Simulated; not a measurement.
# Co2Ti2O6, a composed functional: a self-consistent calculation at fixed positions

Program: an electronic-structure code (development build), plane waves with its own PAW datasets. The cell is a known structure type with other elements put in, at an estimated volume. It was generated, and needn't be a real material.

## Input

Lengths are in Å, energies in eV and positions fractional. Keys for the starting density, mixing and convergence are left out.

```yaml
crystal:
  lattice:
    - [2.53018172, 4.38239923, 0.0]
    - [-2.53018172, 4.38239923, 0.0]
    - [0.0, -2.92159882, 4.68814788]
  atoms:
    - { symbol: Co, position: [0.36002, 0.36002, 0.08006] }
    - { symbol: Co, position: [0.63998, 0.63998, 0.91994] }
    - { symbol: Ti, position: [0.14758, 0.14758, 0.44274] }
    - { symbol: Ti, position: [0.85242, 0.85242, 0.55726] }
    - { symbol: O, position: [0.56283, 0.95603, 0.73179] }
    - { symbol: O, position: [0.21293, 0.56283, 0.73179] }
    - { symbol: O, position: [0.95603, 0.21293, 0.73179] }
    - { symbol: O, position: [0.43717, 0.04397, 0.26821] }
    - { symbol: O, position: [0.78707, 0.43717, 0.26821] }
    - { symbol: O, position: [0.04397, 0.78707, 0.26821] }
kpoints:
  mp_grid: { grid: [4, 4, 4], shift: [0.0, 0.0, 0.5] }
magnetization:
  spin_polarized: false
scf:
  occupations: { method: fermi_dirac, width: 0.0307 }
  lower_state_search: "off"
hamiltonian:
  pseudopotentials: { kind: paw }
  xc: { exchange: slater, correlation: lda }
basis:
  ecutwfc: 420
```

## Result

- Free energy: -18361.1781 eV per cell, -1836.1178 eV per atom (its zero depends on the PAW datasets)
- Energy extrapolated to zero smearing: -18361.1601 eV per cell
- Valence electrons: 94
- k-points at the start of the run: 12
- Spin: not polarised

Electrons near each atom are the smooth valence density's integral over a sphere (radii in Å: Co 1.39, Ti 1.40, O 0.95). The spheres may overlap, only waves up to 11 Å⁻¹ are summed, and the values aren't ionic charges.

| Atom | Electrons |
|---|---|
| Co 1 | 16.43 |
| Co 2 | 16.43 |
| Ti 3 | 12.36 |
| Ti 4 | 12.36 |
| O 5 | 5.69 |
| O 6 | 5.69 |
| O 7 | 5.69 |
| O 8 | 5.69 |
| O 9 | 5.69 |
| O 10 | 5.69 |

Long-wave Fourier components of the smooth valence density, as its integral over the cell times exp(-iG·r), in electrons:

| h k l | d, Å | Re | Im |
|---|---|---|---|
| 0 0 1 | 4.688 | 4.57 | 0.00 |
| 0 1 0 | 4.184 | -4.70 | 0.00 |
| 1 0 0 | 4.184 | -4.70 | 0.00 |
| 1 1 -1 | 4.184 | -4.70 | 0.00 |
| 0 1 -1 | 3.719 | -13.2 | 0.00 |
| 1 0 -1 | 3.719 | -13.2 | 0.00 |
| 1 1 0 | 3.719 | -13.2 | 0.00 |
| 0 1 1 | 2.743 | -31.1 | 0.00 |
| 1 0 1 | 2.743 | -31.1 | 0.00 |
| 1 1 -2 | 2.743 | -31.1 | 0.00 |
| 1 2 -1 | 2.530 | 24.1 | 0.00 |
| 2 1 -1 | 2.530 | 24.1 | 0.00 |
| 1 -1 0 | 2.530 | 24.1 | 0.00 |
| 0 1 -2 | 2.367 | 4.46 | 0.00 |

This state isn't known to be the ground state.
